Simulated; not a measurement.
# TbSe, a composed functional: a self-consistent calculation at fixed positions

Program: an electronic-structure code (development build), plane waves with its own PAW datasets. The cell matches entry 9008739 of the Crystallography Open Database, at 0.988 times its volume per atom.

## Input

Lengths are in Å, energies in eV and positions fractional. Keys for the starting density, mixing and convergence are left out.

```yaml
crystal:
  lattice:
    - [0.0, 2.859244, 2.859244]
    - [2.859244, 0.0, 2.859244]
    - [2.859244, 2.859244, 0.0]
  atoms:
    - { symbol: Tb, position: [0.0, 0.0, 0.0] }
    - { symbol: Se, position: [0.5, 0.5, 0.5] }
kpoints:
  mp_grid: { grid: [3, 3, 3], shift: [0, 0, 0] }
magnetization:
  spin_polarized: false
scf:
  occupations: { method: fermi_dirac, width: 0.036 }
hamiltonian:
  pseudopotentials: { kind: paw }
  xc: { preset: r2scan0, exx: 0.219 }
basis:
  ecutwfc: 500
```

## Result

The hybrid ran on the mesh above. Its free energy and density were then corrected to a 5×5×5 mesh, by adding the change that an r2SCAN run showed between the two meshes.

- Free energy: -15429.3346 eV per cell, -7714.6673 eV per atom (its zero depends on the PAW datasets)
- Valence electrons: 35
- Spin: not polarised

Electrons near each atom are the smooth valence density's integral over a sphere (radii in Å: Tb 1.40, Se 1.40). The spheres may overlap, only waves up to 11 Å⁻¹ are summed, and the values aren't ionic charges.

| Atom | Electrons |
|---|---|
| Tb 1 | 16.76 |
| Se 2 | 15.32 |

Long-wave Fourier components of the smooth valence density, as its integral over the cell times exp(-iG·r), in electrons:

| h k l | d, Å | Re | Im |
|---|---|---|---|
| 0 0 1 | 3.302 | 0.76 | 0.00 |
| 0 1 0 | 3.302 | 0.73 | 0.00 |
| 1 0 0 | 3.302 | 0.78 | 0.00 |
| 1 1 1 | 3.302 | 0.76 | 0.00 |
| 0 1 1 | 2.859 | 21.7 | 0.00 |
| 1 0 1 | 2.859 | 21.7 | 0.00 |
| 1 1 0 | 2.859 | 21.6 | 0.00 |
| 0 1 -1 | 2.022 | 15.6 | 0.00 |
| 1 0 -1 | 2.022 | 15.6 | 0.00 |
| 1 1 2 | 2.022 | 15.6 | 0.00 |
| 1 2 1 | 2.022 | 15.6 | 0.00 |
| 1 -1 0 | 2.022 | 15.6 | 0.00 |
| 2 1 1 | 2.022 | 15.6 | 0.00 |
| 0 1 2 | 1.724 | -0.46 | 0.00 |

A later search on this cell and these settings reached a lower state, so the state above isn't the ground state.
